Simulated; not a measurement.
# Th4Pd2, PBE: a self-consistent calculation at fixed positions

Program: an electronic-structure code (development build), plane waves with its own PAW datasets. The cell matches entry 1524528 of the Crystallography Open Database, at 1.034 times its volume per atom.

## Input

Lengths are in Å, energies in eV and positions fractional. Keys for the starting density, mixing and convergence are left out.

```yaml
crystal:
  lattice:
    - [0.0, 0.0, 6.008008]
    - [3.697119, -3.697119, 3.004004]
    - [3.697119, 3.697119, -3.004004]
  atoms:
    - { symbol: Th, position: [0.6635, 0.5, 0.827] }
    - { symbol: Th, position: [0.1635, 0.173, 0.5] }
    - { symbol: Th, position: [0.3365, 0.5, 0.173] }
    - { symbol: Th, position: [0.8365, 0.827, 0.5] }
    - { symbol: Pd, position: [0.25, 0.0, 0.0] }
    - { symbol: Pd, position: [0.75, 0.0, 0.0] }
kpoints:
  mp_grid: { grid: [4, 4, 4], shift: [0.0, 0.5, 0.5] }
magnetization:
  spin_polarized: false
scf:
  occupations: { method: fermi_dirac }
  lower_state_search: "off"
hamiltonian:
  pseudopotentials: { kind: paw }
  xc: pbe
basis:
  ecutwfc: 420
```

## Result

- Free energy: -66883.4973 eV per cell, -11147.2495 eV per atom (its zero depends on the PAW datasets)
- Energy extrapolated to zero smearing: -66883.3845 eV per cell
- Valence electrons: 84
- k-points at the start of the run: 11
- Spin: not polarised

Electrons near each atom are the smooth valence density's integral over a sphere (radii in Å: Th 1.40, Pd 1.40). The spheres may overlap, only waves up to 11 Å⁻¹ are summed, and the values aren't ionic charges.

| Atom | Electrons |
|---|---|
| Th 1 | 8.56 |
| Th 2 | 8.56 |
| Th 3 | 8.56 |
| Th 4 | 8.56 |
| Pd 5 | 17.35 |
| Pd 6 | 17.35 |

Long-wave Fourier components of the smooth valence density, as its integral over the cell times exp(-iG·r), in electrons:

| h k l | d, Å | Re | Im |
|---|---|---|---|
| 0 0 1 | 5.229 | 22.3 | 0.00 |
| 0 1 0 | 5.229 | 22.3 | 0.00 |
| 0 1 1 | 3.697 | 16.7 | 0.00 |
| 0 1 -1 | 3.697 | 16.7 | 0.00 |
| 2 1 -1 | 3.004 | -8.34 | 0.00 |
| 1 0 1 | 2.897 | -10.5 | 0.00 |
| 1 0 -2 | 2.897 | 10.5 | 0.00 |
| 1 1 1 | 2.897 | 10.5 | 0.00 |
| 1 1 -2 | 2.897 | -10.5 | 0.00 |
| 1 2 0 | 2.897 | -10.5 | 0.00 |
| 1 2 -1 | 2.897 | 10.5 | 0.00 |
| 1 -1 0 | 2.897 | 10.5 | 0.00 |
| 1 -1 -1 | 2.897 | -10.5 | 0.00 |
| 0 0 2 | 2.614 | 22.9 | 0.00 |

This state isn't known to be the ground state.
